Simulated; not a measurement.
# CrRhF4, HSE06: a self-consistent calculation at fixed positions

Program: an electronic-structure code (development build), plane waves with its own PAW datasets. The cell is a crystal's, with a point defect. It was generated, and needn't be a real material.

## Input

Lengths are in Å, energies in eV and positions fractional. Keys for the starting density, mixing and convergence are left out.

```yaml
crystal:
  lattice:
    - [5.470431, 0.027823, -0.054017]
    - [0.025033, 4.75317, -0.003645]
    - [-0.028391, -0.002129, 2.885165]
  atoms:
    - { symbol: Cr, position: [0.017147, 0.032107, 0.024439], spin: 3.0 }
    - { symbol: Rh, position: [0.481681, 0.536787, 0.509109], spin: -1.0 }
    - { symbol: F, position: [0.332024, 0.27313, 0.98193], spin: 0.0 }
    - { symbol: F, position: [0.653176, 0.739386, 0.008675], spin: 0.0 }
    - { symbol: F, position: [0.839793, 0.22095, 0.478932], spin: 0.0 }
    - { symbol: F, position: [0.118715, 0.795417, 0.514929], spin: 0.0 }
kpoints:
  mp_grid: { grid: [4, 4, 6], shift: [0, 0, 0] }
magnetization:
  spin_polarized: true
scf:
  occupations: { method: fermi_dirac }
hamiltonian:
  pseudopotentials: { kind: paw }
  xc: hse06
basis:
  ecutwfc: 420
```

## Result

- Free energy: -13014.2329 eV per cell, -2169.0388 eV per atom (its zero depends on the PAW datasets)
- Energy extrapolated to zero smearing: -13014.2328 eV per cell
- Valence electrons: 59
- k-points at the start of the run: 52
- Spin: collinear
- Total spin moment of the cell: about 3.0 μB

Electrons near each atom are the smooth valence density's integral over a sphere (radii in Å: Cr 1.40, Rh 1.40, F 0.96). The spheres may overlap, only waves up to 11 Å⁻¹ are summed, and the values aren't ionic charges. The spin moments are the program's own, from other spheres that don't overlap.

| Atom | Electrons | Spin moment, μB |
|---|---|---|
| Cr 1 | 13.93 | 2.96 |
| Rh 2 | 16.22 | -0.62 |
| F 3 | 6.78 | 0.02 |
| F 4 | 6.79 | 0.00 |
| F 5 | 6.81 | 0.00 |
| F 6 | 6.83 | -0.01 |

Long-wave Fourier components of the smooth valence density, as its integral over the cell times exp(-iG·r), in electrons:

| h k l | d, Å | Re | Im |
|---|---|---|---|
| 1 0 0 | 5.469 | -1.02 | -2.14 |
| 0 1 0 | 4.753 | -0.46 | 0.72 |
| 1 1 0 | 3.606 | 23.1 | -3.75 |
| 1 -1 0 | 3.569 | 25.0 | 4.66 |
| 0 0 1 | 2.885 | -1.27 | -0.72 |
| 2 0 0 | 2.735 | 11.9 | -0.52 |
| 1 0 -1 | 2.573 | 4.42 | 1.09 |
| 1 0 1 | 2.531 | 7.31 | -2.81 |
| 0 1 -1 | 2.468 | 14.0 | -1.73 |
| 0 1 1 | 2.465 | 12.7 | -5.30 |
| 2 1 0 | 2.381 | 15.9 | -0.93 |
| 0 2 0 | 2.377 | -2.51 | -5.38 |
| 2 -1 0 | 2.360 | -16.3 | -7.79 |
| 1 1 -1 | 2.268 | -14.7 | -1.00 |

This state isn't known to be the ground state. A hybrid can settle in a wrong state on a partly filled d or f shell, so these values are doubtful.
